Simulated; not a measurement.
# S6P2Hg2, r2SCAN: a self-consistent calculation at fixed positions

Program: an electronic-structure code (development build), plane waves with its own PAW datasets. The cell is a slab in vacuum. It was generated, and needn't be a real material.

## Input

Lengths are in Å, energies in eV and positions fractional. Keys for the starting density, mixing and convergence are left out.

```yaml
crystal:
  lattice:
    - [10.249008, 0.0, 0.0]
    - [-0.980534, -6.400519, 0.0]
    - [0.0, 0.0, 20.14543243]
  atoms:
    - { symbol: S, position: [0.010327, 0.888263, 0.49734019] }
    - { symbol: S, position: [0.373576, 0.757856, 0.48889926] }
    - { symbol: S, position: [0.661129, 0.914781, 0.57586373] }
    - { symbol: S, position: [0.143162, 0.327466, 0.57806813] }
    - { symbol: S, position: [0.872715, 0.355817, 0.48086467] }
    - { symbol: S, position: [0.504139, 0.287136, 0.50597059] }
    - { symbol: P, position: [0.974265, 0.169852, 0.53853357] }
    - { symbol: P, position: [0.411166, 0.478053, 0.44480448] }
    - { symbol: Hg, position: [0.703443, 0.541116, 0.56236951] }
    - { symbol: Hg, position: [0.676657, 0.101351, 0.42193187] }
kpoints:
  mp_grid: { grid: [2, 3, 1], shift: [0.0, 0.0, 0.0] }
magnetization:
  spin_polarized: false
scf:
  occupations: { method: gaussian, width: 0.0167 }
  lower_state_search: "off"
hamiltonian:
  pseudopotentials: { kind: paw }
  xc: r2scan
efield:
  axis: 3
  dipole_correction: true
basis:
  ecutwfc: 500
```

## Result

- Free energy: -34604.3693 eV per cell, -3460.4369 eV per atom (its zero depends on the PAW datasets)
- Energy extrapolated to zero smearing: -34604.3690 eV per cell
- Valence electrons: 86
- k-points at the start of the run: 4
- Spin: not polarised

Electrons near each atom are the smooth valence density's integral over a sphere (radii in Å: S 1.32, P 1.39, Hg 1.40). The spheres may overlap, only waves up to 11 Å⁻¹ are summed, and the values aren't ionic charges.

| Atom | Electrons |
|---|---|
| S 1 | 5.20 |
| S 2 | 5.14 |
| S 3 | 4.97 |
| S 4 | 5.23 |
| S 5 | 5.31 |
| S 6 | 5.31 |
| P 7 | 5.00 |
| P 8 | 4.54 |
| Hg 9 | 18.43 |
| Hg 10 | 18.41 |

Long-wave Fourier components of the smooth valence density, as its integral over the cell times exp(-iG·r), in electrons:

| h k l | d, Å | Re | Im |
|---|---|---|---|
| 0 0 1 | 20.145 | -78.9 | 2.30 |
| 1 0 0 | 10.131 | -12.8 | 33.6 |
| 0 0 2 | 10.073 | 59.9 | -4.18 |
| 1 0 1 | 9.051 | 11.4 | -26.0 |
| 1 0 -1 | 9.051 | 11.1 | -33.9 |
| 1 0 2 | 7.143 | -6.87 | 13.7 |
| 1 0 -2 | 7.143 | -7.49 | 26.9 |
| 0 0 3 | 6.715 | -34.7 | 5.42 |
| 0 1 0 | 6.401 | -2.77 | -12.1 |
| 0 1 1 | 6.100 | -1.94 | 0.42 |
| 0 1 -1 | 6.100 | 8.26 | 20.9 |
| 1 -1 0 | 5.824 | -3.80 | 3.12 |
| 1 0 3 | 5.597 | 0.05 | -0.10 |
| 1 0 -3 | 5.597 | 3.46 | -14.5 |

This state isn't known to be the ground state.
